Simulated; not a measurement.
# GdSi2, r2SCAN +U with spin-orbit coupling: a self-consistent calculation at fixed positions

Program: an electronic-structure code (development build), plane waves with its own PAW datasets. The cell is a known structure type with other elements put in, at an estimated volume. It was generated, and needn't be a real material.

## Input

Lengths are in Å, energies in eV and positions fractional. Keys for the starting density, mixing and convergence are left out.

```yaml
crystal:
  lattice:
    - [1.948861, 3.375526, 0.0]
    - [-1.948861, 3.375526, 0.0]
    - [0.0, 0.0, 4.355549]
  atoms:
    - { symbol: Gd, position: [0.0, 0.0, 0.0] }
    - { symbol: Si, position: [0.3333, 0.3334, 0.5] }
    - { symbol: Si, position: [0.6666, 0.6667, 0.5] }
kpoints:
  mp_grid: { grid: [5, 5, 4], shift: [0.0, 0.0, 0.0] }
magnetization:
  noncollinear: true
  spin_orbit: true
scf:
  occupations: { method: fermi_dirac }
hamiltonian:
  pseudopotentials: { kind: paw_fr }
  xc: r2scan
  hubbard:
    projectors: all-electron-ortho-atomic
    sites: [{ species: Gd, l: f, u_eff: 1.93 }]
basis:
  ecutwfc: 500
```

## Result

- Free energy: -10598.8425 eV per cell, -3532.9475 eV per atom (its zero depends on the PAW datasets)
- Energy extrapolated to zero smearing: -10598.8040 eV per cell
- Valence electrons: 26
- k-points at the start of the run: 51 (the crystal's symmetry wasn't imposed)
- Spin: spinor wavefunctions, with every site's spin moment under 0.01 μB

Electrons near each atom are the smooth valence density's integral over a sphere (radii in Å: Gd 1.40, Si 1.40). The spheres may overlap, only waves up to 11 Å⁻¹ are summed, and the values aren't ionic charges.

| Atom | Electrons |
|---|---|
| Gd 1 | 15.93 |
| Si 2 | 3.81 |
| Si 3 | 3.81 |

Eigenvalues of the Hubbard occupation matrices (spin and orbital together):

- Gd 1 4f: 0.01 0.01 0.01 0.01 0.01 0.01 0.88 0.88 0.97 0.97 0.98 0.98 0.98 0.98

Long-wave Fourier components of the smooth valence density, as its integral over the cell times exp(-iG·r), in electrons:

| h k l | d, Å | Re | Im |
|---|---|---|---|
| 0 0 1 | 4.356 | 9.13 | 0.00 |
| 0 1 0 | 3.376 | 10.1 | 0.00 |
| 1 0 0 | 3.376 | 10.1 | 0.00 |
| 1 1 0 | 3.376 | 10.1 | 0.00 |
| 0 1 1 | 2.668 | 10.2 | 0.00 |
| 0 1 -1 | 2.668 | 10.2 | 0.00 |
| 1 0 1 | 2.668 | 10.2 | 0.00 |
| 1 0 -1 | 2.668 | 10.2 | 0.00 |
| 1 1 1 | 2.668 | 10.2 | 0.00 |
| 1 1 -1 | 2.668 | 10.2 | 0.00 |
| 0 0 2 | 2.178 | 7.79 | 0.00 |
| 1 -1 0 | 1.949 | 6.29 | 0.00 |
| 1 2 0 | 1.949 | 6.29 | 0.00 |
| 2 1 0 | 1.949 | 6.29 | 0.00 |

A later search on this cell and these settings reached a lower state, so the state above isn't the ground state.
